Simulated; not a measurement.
# Ti16C16, a composed functional: a self-consistent calculation at fixed positions

Program: an electronic-structure code (development build), plane waves with its own PAW datasets. The cell is strained, with displaced atoms. It was generated, and needn't be a real material.

## Input

Lengths are in Å, energies in eV and positions fractional. Keys for the starting density, mixing and convergence are left out.

```yaml
crystal:
  lattice:
    - [-4.447077, 0.083779, 4.313046]
    - [2.197219, -4.417701, 2.046424]
    - [6.725877, 4.71948, 6.60861]
  atoms:
    - { symbol: Ti, position: [0.002645, 0.007151, 0.996562] }
    - { symbol: Ti, position: [0.268427, 0.739617, 0.231089] }
    - { symbol: Ti, position: [0.021527, 0.473879, 0.518028] }
    - { symbol: Ti, position: [0.03543, 0.712642, 0.750828] }
    - { symbol: Ti, position: [0.515431, 0.517543, 0.496249] }
    - { symbol: Ti, position: [0.252245, 0.230923, 0.749685] }
    - { symbol: Ti, position: [0.212595, 0.49846, 0.994149] }
    - { symbol: Ti, position: [0.003829, 0.301151, 0.250929] }
    - { symbol: Ti, position: [0.747085, 0.194394, 0.759702] }
    - { symbol: Ti, position: [0.489463, 0.009655, 0.989186] }
    - { symbol: Ti, position: [0.505999, 0.265949, 0.234226] }
    - { symbol: Ti, position: [0.296807, 0.985376, 0.479404] }
    - { symbol: Ti, position: [0.746031, 0.736657, 0.255543] }
    - { symbol: Ti, position: [0.776391, 0.057777, 0.497314] }
    - { symbol: Ti, position: [0.494469, 0.774072, 0.757186] }
    - { symbol: Ti, position: [0.739682, 0.491546, 0.011401] }
    - { symbol: C, position: [0.019157, 0.904302, 0.392893] }
    - { symbol: C, position: [0.219643, 0.619065, 0.635866] }
    - { symbol: C, position: [0.984412, 0.334219, 0.884633] }
    - { symbol: C, position: [0.984716, 0.636314, 0.13416] }
    - { symbol: C, position: [0.492357, 0.361189, 0.875968] }
    - { symbol: C, position: [0.265314, 0.096986, 0.131249] }
    - { symbol: C, position: [0.266664, 0.369081, 0.383722] }
    - { symbol: C, position: [0.997562, 0.090083, 0.629871] }
    - { symbol: C, position: [0.78005, 0.136884, 0.11844] }
    - { symbol: C, position: [0.52427, 0.904809, 0.35215] }
    - { symbol: C, position: [0.495094, 0.144945, 0.611038] }
    - { symbol: C, position: [0.234865, 0.881924, 0.872384] }
    - { symbol: C, position: [0.771584, 0.615981, 0.630864] }
    - { symbol: C, position: [0.736354, 0.847217, 0.883773] }
    - { symbol: C, position: [0.515727, 0.602279, 0.105483] }
    - { symbol: C, position: [0.724341, 0.37447, 0.389917] }
kpoints:
  mp_grid: { grid: [3, 4, 2], shift: [0.5, 0.5, 0.0] }
magnetization:
  spin_polarized: false
scf:
  occupations: { method: cold, width: 0.0592 }
  lower_state_search: "off"
hamiltonian:
  pseudopotentials: { kind: paw }
  xc: { exchange: r2scan, correlation: pbe }
basis:
  ecutwfc: 500
```

## Result

- Free energy: -44117.4086 eV per cell, -1378.6690 eV per atom (its zero depends on the PAW datasets)
- Energy extrapolated to zero smearing: -44117.4096 eV per cell
- Valence electrons: 256
- k-points at the start of the run: 12
- Spin: not polarised

Electrons near each atom are the smooth valence density's integral over a sphere (radii in Å: Ti 1.40, C 1.06). The spheres may overlap, only waves up to 11 Å⁻¹ are summed, and the values aren't ionic charges.

| Atom | Electrons |
|---|---|
| Ti 1 | 11.52 |
| Ti 2 | 11.26 |
| Ti 3 | 11.37 |
| Ti 4 | 11.76 |
| Ti 5 | 11.37 |
| Ti 6 | 11.33 |
| Ti 7 | 11.19 |
| Ti 8 | 11.22 |
| Ti 9 | 11.26 |
| Ti 10 | 11.35 |
| Ti 11 | 11.39 |
| Ti 12 | 11.47 |
| Ti 13 | 11.26 |
| Ti 14 | 11.62 |
| Ti 15 | 11.20 |
| Ti 16 | 11.69 |
| C 17 | 3.73 |
| C 18 | 4.10 |
| C 19 | 3.99 |
| C 20 | 4.01 |
| C 21 | 3.83 |
| C 22 | 3.89 |
| C 23 | 3.85 |
| C 24 | 3.91 |
| C 25 | 3.85 |
| C 26 | 3.94 |
| C 27 | 3.89 |
| C 28 | 4.04 |
| C 29 | 3.69 |
| C 30 | 3.92 |
| C 31 | 4.01 |
| C 32 | 4.03 |

Long-wave Fourier components of the smooth valence density, as its integral over the cell times exp(-iG·r), in electrons:

| h k l | d, Å | Re | Im |
|---|---|---|---|
| 0 0 1 | 10.451 | 3.69 | 0.51 |
| 1 0 0 | 6.190 | -1.01 | -2.22 |
| 1 0 -1 | 5.351 | -2.51 | -4.39 |
| 1 0 1 | 5.302 | 4.45 | 3.16 |
| 0 1 0 | 5.291 | -0.84 | -5.46 |
| 0 0 2 | 5.226 | 1.45 | 0.78 |
| 0 1 1 | 4.993 | 0.26 | 9.41 |
| 0 1 -1 | 4.488 | 0.47 | -4.55 |
| 1 -1 0 | 4.100 | -11.7 | 1.63 |
| 1 0 -2 | 4.014 | 1.39 | 7.29 |
| 0 1 2 | 3.990 | 1.50 | 1.64 |
| 1 0 2 | 3.973 | 1.88 | -1.56 |
| 1 -1 -1 | 3.966 | 4.91 | 1.30 |
| 1 1 0 | 3.949 | -0.72 | -2.13 |

This state isn't known to be the ground state.
